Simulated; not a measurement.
# NiO2Ag2, PBE0 with spin-orbit coupling: a self-consistent calculation at fixed positions

Program: an electronic-structure code (development build), plane waves with its own PAW datasets. The cell matches entry 1509682 of the Crystallography Open Database, at 0.987 times its volume per atom.

## Input

Lengths are in Å, energies in eV and positions fractional. Keys for the starting density, mixing and convergence are left out.

```yaml
crystal:
  lattice:
    - [0.0, 2.902323, 0.0]
    - [2.513508, -1.451161, 0.0]
    - [-0.837829, 1.451161, -7.9959]
  atoms:
    - { symbol: Ni, position: [0.0, 0.0, 0.0], spin: 2, spin_axis: [-0.10255, 0.17763, -0.97874] }
    - { symbol: O, position: [0.3894, 0.6521, 0.8733] }
    - { symbol: O, position: [0.6106, 0.3479, 0.1267] }
    - { symbol: Ag, position: [0.7911, 0.22333, 0.64113] }
    - { symbol: Ag, position: [0.2089, 0.77667, 0.35887] }
kpoints:
  mp_grid: { grid: [7, 7, 3], shift: [0, 0, 0] }
magnetization:
  noncollinear: true
  spin_orbit: true
scf:
  occupations: { method: fermi_dirac, width: 0.1314 }
hamiltonian:
  pseudopotentials: { kind: paw_fr }
  xc: pbe0
basis:
  ecutwfc: 420
```

## Result

- Free energy: -22154.2226 eV per cell, -4430.8445 eV per atom (its zero depends on the PAW datasets)
- Energy extrapolated to zero smearing: -22154.2121 eV per cell
- Valence electrons: 68
- k-points at the start of the run: 74
- Spin: spinor wavefunctions
- Total spin moment of the cell: about (-0.1, 0.2, -1.2) μB

Electrons near each atom are the smooth valence density's integral over a sphere (radii in Å: Ni 1.38, O 0.95, Ag 1.40). The spheres may overlap, only waves up to 11 Å⁻¹ are summed, and the values aren't ionic charges. The spin moments are the program's own, under a smooth weight round each atom that overlaps its neighbours', so an atom can show some of a neighbour's spin and they needn't add up to the total.

| Atom | Electrons | Spin moment (x, y, z), μB |
|---|---|---|
| Ni 1 | 18.36 | -0.11, 0.19, -1.04 |
| O 2 | 5.69 | -0.01, 0.02, -0.11 |
| O 3 | 5.69 | -0.01, 0.02, -0.11 |
| Ag 4 | 18.07 | 0.00, 0.00, -0.02 |
| Ag 5 | 18.07 | 0.00, 0.00, -0.02 |

Long-wave Fourier components of the smooth valence density, as the integral over the cell of the density times exp(-iG·r), in electrons:

| h k l | d, Å | Re | Im |
|---|---|---|---|
| 0 0 1 | 7.996 | 2.70 | 0.00 |
| 0 0 2 | 3.998 | 8.91 | 0.00 |
| 0 0 3 | 2.665 | 26.9 | 0.00 |
| 0 1 0 | 2.500 | 11.4 | 0.00 |
| 1 0 0 | 2.500 | 11.8 | 0.00 |
| 1 -1 1 | 2.500 | 11.8 | 0.00 |
| 0 1 -1 | 2.460 | -5.16 | 0.00 |
| 1 0 1 | 2.460 | -8.00 | 0.00 |
| 1 -1 0 | 2.460 | -8.00 | 0.00 |
| 0 1 1 | 2.318 | 17.8 | 0.00 |
| 1 0 -1 | 2.318 | 16.3 | 0.00 |
| 1 -1 2 | 2.318 | 16.3 | 0.00 |
| 0 1 -2 | 2.226 | 34.9 | 0.00 |
| 1 0 2 | 2.226 | 33.2 | 0.00 |

This state isn't known to be the ground state.
